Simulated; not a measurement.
# NdNi, PBE: a self-consistent calculation at fixed positions

Program: an electronic-structure code (development build), plane waves with its own PAW datasets. The cell is a known structure type with other elements put in, then strained and with its atoms displaced. It was generated, and needn't be a real material.

## Input

Lengths are in Å, energies in eV and positions fractional. Keys for the starting density, mixing and convergence are left out.

```yaml
crystal:
  lattice:
    - [3.392177, 0.050924, -0.017574]
    - [0.050924, 3.376526, -0.011292]
    - [-0.017574, -0.011292, 3.349677]
  atoms:
    - { symbol: Nd, position: [0.49436, 0.500434, 0.503761] }
    - { symbol: Ni, position: [0.985428, 0.991448, 0.006345] }
kpoints:
  mp_grid: { grid: [5, 5, 5], shift: [0.5, 0.0, 0.5] }
magnetization:
  spin_polarized: false
scf:
  occupations: { method: fermi_dirac }
  lower_state_search: "off"
hamiltonian:
  pseudopotentials: { kind: paw }
  xc: pbe
basis:
  ecutwfc: 420
```

## Result

- Free energy: -13169.8017 eV per cell, -6584.9008 eV per atom (its zero depends on the PAW datasets)
- Energy extrapolated to zero smearing: -13169.5457 eV per cell
- Valence electrons: 32
- k-points at the start of the run: 63
- Spin: not polarised

Electrons near each atom are the smooth valence density's integral over a sphere (radii in Å: Nd 1.40, Ni 1.38). The spheres may overlap, only waves up to 11 Å⁻¹ are summed, and the values aren't ionic charges.

| Atom | Electrons |
|---|---|
| Nd 1 | 11.69 |
| Ni 2 | 17.60 |

Long-wave Fourier components of the smooth valence density, as the integral over the cell of the density times exp(-iG·r), in electrons:

| h k l | d, Å | Re | Im |
|---|---|---|---|
| 1 0 0 | 3.391 | 6.81 | 1.06 |
| 0 1 0 | 3.375 | 6.86 | 0.80 |
| 0 0 1 | 3.349 | 6.89 | -0.40 |
| 1 1 0 | 2.429 | 16.7 | 1.90 |
| 1 0 -1 | 2.395 | 16.5 | 1.84 |
| 0 1 -1 | 2.385 | 16.5 | 1.21 |
| 1 0 1 | 2.371 | 16.4 | 0.67 |
| 0 1 1 | 2.370 | 16.4 | 0.05 |
| 1 -1 0 | 2.357 | 16.3 | 0.62 |
| 1 1 -1 | 1.978 | 7.04 | 1.73 |
| 1 1 1 | 1.955 | 7.14 | 1.05 |
| 1 -1 -1 | 1.930 | 7.17 | 0.60 |
| 1 -1 1 | 1.925 | 7.19 | -0.06 |
| 2 0 0 | 1.695 | 10.6 | 1.76 |

This state isn't known to be the ground state. Spin polarisation was switched off, and a magnetic state may lie much lower.
